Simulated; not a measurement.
# F6KVCs2, PBE: a self-consistent calculation at fixed positions

Program: an electronic-structure code (development build), plane waves with its own PAW datasets. The cell is strained, with displaced atoms. It was generated, and needn't be a real material.

## Input

Lengths are in Å, energies in eV and positions fractional. Keys for the starting density, mixing and convergence are left out.

```yaml
crystal:
  lattice:
    - [0.160218, 4.466791, 4.739161]
    - [4.680848, 0.076564, 4.822815]
    - [4.715658, 4.585254, 0.041754]
  atoms:
    - { symbol: F, position: [0.783166, 0.198592, 0.217945] }
    - { symbol: F, position: [0.175672, 0.79334, 0.211589] }
    - { symbol: F, position: [0.218553, 0.787535, 0.806152] }
    - { symbol: F, position: [0.764057, 0.227555, 0.780724] }
    - { symbol: F, position: [0.200885, 0.231751, 0.757887] }
    - { symbol: F, position: [0.78796, 0.770191, 0.219676] }
    - { symbol: K, position: [0.490781, 0.496847, 0.498596] }
    - { symbol: V, position: [0.986064, 0.006053, 0.002467] }
    - { symbol: Cs, position: [0.254592, 0.259747, 0.238152] }
    - { symbol: Cs, position: [0.744492, 0.776487, 0.72238] }
kpoints:
  mp_grid: { grid: [4, 4, 4], shift: [0.0, 0.0, 0.0] }
magnetization:
  spin_polarized: false
scf:
  occupations: { method: fermi_dirac }
  lower_state_search: "off"
hamiltonian:
  pseudopotentials: { kind: paw }
  xc: pbe
basis:
  ecutwfc: 420
```

## Result

- Free energy: -20652.9873 eV per cell, -2065.2987 eV per atom (its zero depends on the PAW datasets)
- Energy extrapolated to zero smearing: -20652.8021 eV per cell
- Valence electrons: 82
- k-points at the start of the run: 36
- Spin: not polarised

Electrons near each atom are the smooth valence density's integral over a sphere (radii in Å: F 0.96, K 1.40, V 1.40, Cs 1.40). The spheres may overlap, only waves up to 11 Å⁻¹ are summed, and the values aren't ionic charges.

| Atom | Electrons |
|---|---|
| F 1 | 6.73 |
| F 2 | 6.76 |
| F 3 | 6.71 |
| F 4 | 6.71 |
| F 5 | 6.68 |
| F 6 | 6.69 |
| K 7 | 7.86 |
| V 8 | 13.07 |
| Cs 9 | 6.69 |
| Cs 10 | 6.69 |

Long-wave Fourier components of the smooth valence density, as its integral over the cell times exp(-iG·r), in electrons:

| h k l | d, Å | Re | Im |
|---|---|---|---|
| 1 1 1 | 5.440 | 15.9 | 0.55 |
| 0 0 1 | 5.379 | 11.1 | -0.34 |
| 0 1 0 | 5.314 | 12.2 | -0.68 |
| 1 0 0 | 5.191 | 13.0 | 1.34 |
| 1 1 0 | 4.759 | 19.8 | 4.02 |
| 0 1 1 | 4.614 | 21.0 | 0.19 |
| 1 0 1 | 4.484 | 20.6 | -2.24 |
| 1 2 1 | 3.358 | 13.1 | -0.29 |
| 1 1 2 | 3.287 | 13.2 | 2.93 |
| 0 1 -1 | 3.280 | 10.8 | 1.39 |
| 1 0 -1 | 3.268 | 11.5 | 1.86 |
| 2 1 1 | 3.248 | 13.3 | -3.10 |
| 1 -1 0 | 3.149 | 11.7 | 0.45 |
| 2 2 1 | 2.871 | 4.60 | 0.03 |

This state isn't known to be the ground state.
